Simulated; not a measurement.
# S12Bi4, a composed functional: a self-consistent calculation at fixed positions

Program: an electronic-structure code (development build), plane waves with its own PAW datasets. The cell is a known structure type with other elements put in, at an estimated volume. It was generated, and needn't be a real material.

## Input

Lengths are in Å, energies in eV and positions fractional. Keys for the starting density, mixing and convergence are left out.

```yaml
crystal:
  lattice:
    - [7.281096, 0.0, 0.0]
    - [0.0, 8.695546, 0.0]
    - [0.0, 0.0, 5.961576]
  atoms:
    - { symbol: S, position: [0.0564, 0.7483, 0.3489] }
    - { symbol: S, position: [0.5564, 0.7483, 0.1511] }
    - { symbol: S, position: [0.4436, 0.2483, 0.8489] }
    - { symbol: S, position: [0.9436, 0.2483, 0.6511] }
    - { symbol: S, position: [0.1747, 0.9351, 0.8546] }
    - { symbol: S, position: [0.6747, 0.9351, 0.6454] }
    - { symbol: S, position: [0.3253, 0.4351, 0.3546] }
    - { symbol: S, position: [0.8253, 0.4351, 0.1454] }
    - { symbol: Bi, position: [0.9534, 0.75, 0.9772] }
    - { symbol: Bi, position: [0.4534, 0.75, 0.5228] }
    - { symbol: Bi, position: [0.5466, 0.25, 0.4772] }
    - { symbol: Bi, position: [0.0466, 0.25, 0.0228] }
    - { symbol: S, position: [0.1766, 0.5652, 0.8545] }
    - { symbol: S, position: [0.6766, 0.5652, 0.6455] }
    - { symbol: S, position: [0.3234, 0.0652, 0.3545] }
    - { symbol: S, position: [0.8234, 0.0652, 0.1455] }
kpoints:
  mp_grid: { grid: [3, 2, 3], shift: [0.5, 0.0, 0.0] }
magnetization:
  spin_polarized: false
scf:
  occupations: { method: fermi_dirac }
  lower_state_search: "off"
hamiltonian:
  pseudopotentials: { kind: paw }
  xc: { exchange: pbe, correlation: lda }
total_charge: -1
basis:
  ecutwfc: 420
```

## Result

- Free energy: -60985.3356 eV per cell, -3811.5835 eV per atom (its zero depends on the PAW datasets)
- Energy extrapolated to zero smearing: -60984.9397 eV per cell
- Valence electrons: 133
- k-points at the start of the run: 8
- Spin: not polarised

Electrons near each atom are the smooth valence density's integral over a sphere (radii in Å: S 1.32, Bi 1.40). The spheres may overlap, only waves up to 11 Å⁻¹ are summed, and the values aren't ionic charges.

| Atom | Electrons |
|---|---|
| S 1 | 5.27 |
| S 2 | 5.27 |
| S 3 | 5.27 |
| S 4 | 5.27 |
| S 5 | 5.26 |
| S 6 | 5.26 |
| S 7 | 5.26 |
| S 8 | 5.26 |
| Bi 9 | 13.03 |
| Bi 10 | 13.03 |
| Bi 11 | 13.03 |
| Bi 12 | 13.03 |
| S 13 | 5.25 |
| S 14 | 5.25 |
| S 15 | 5.25 |
| S 16 | 5.25 |

Long-wave Fourier components of the smooth valence density, as its integral over the cell times exp(-iG·r), in electrons:

| h k l | d, Å | Re | Im |
|---|---|---|---|
| 0 1 1 | 4.917 | -3.15 | 0.16 |
| 0 1 -1 | 4.917 | 3.15 | -0.16 |
| 1 0 1 | 4.613 | 41.4 | 0.00 |
| 1 0 -1 | 4.613 | 41.4 | 0.00 |
| 0 2 0 | 4.348 | -36.2 | -0.39 |
| 1 1 1 | 4.075 | -7.90 | 0.00 |
| 1 1 -1 | 4.075 | -7.90 | 0.00 |
| 1 -1 1 | 4.075 | 7.90 | 0.00 |
| 1 -1 -1 | 4.075 | 7.90 | 0.00 |
| 2 0 0 | 3.640 | 25.3 | 0.00 |
| 2 1 0 | 3.358 | -3.29 | -0.09 |
| 2 -1 0 | 3.358 | 3.29 | -0.09 |
| 1 2 1 | 3.164 | -20.9 | 0.18 |
| 1 2 -1 | 3.164 | -20.9 | 0.18 |

This state isn't known to be the ground state.
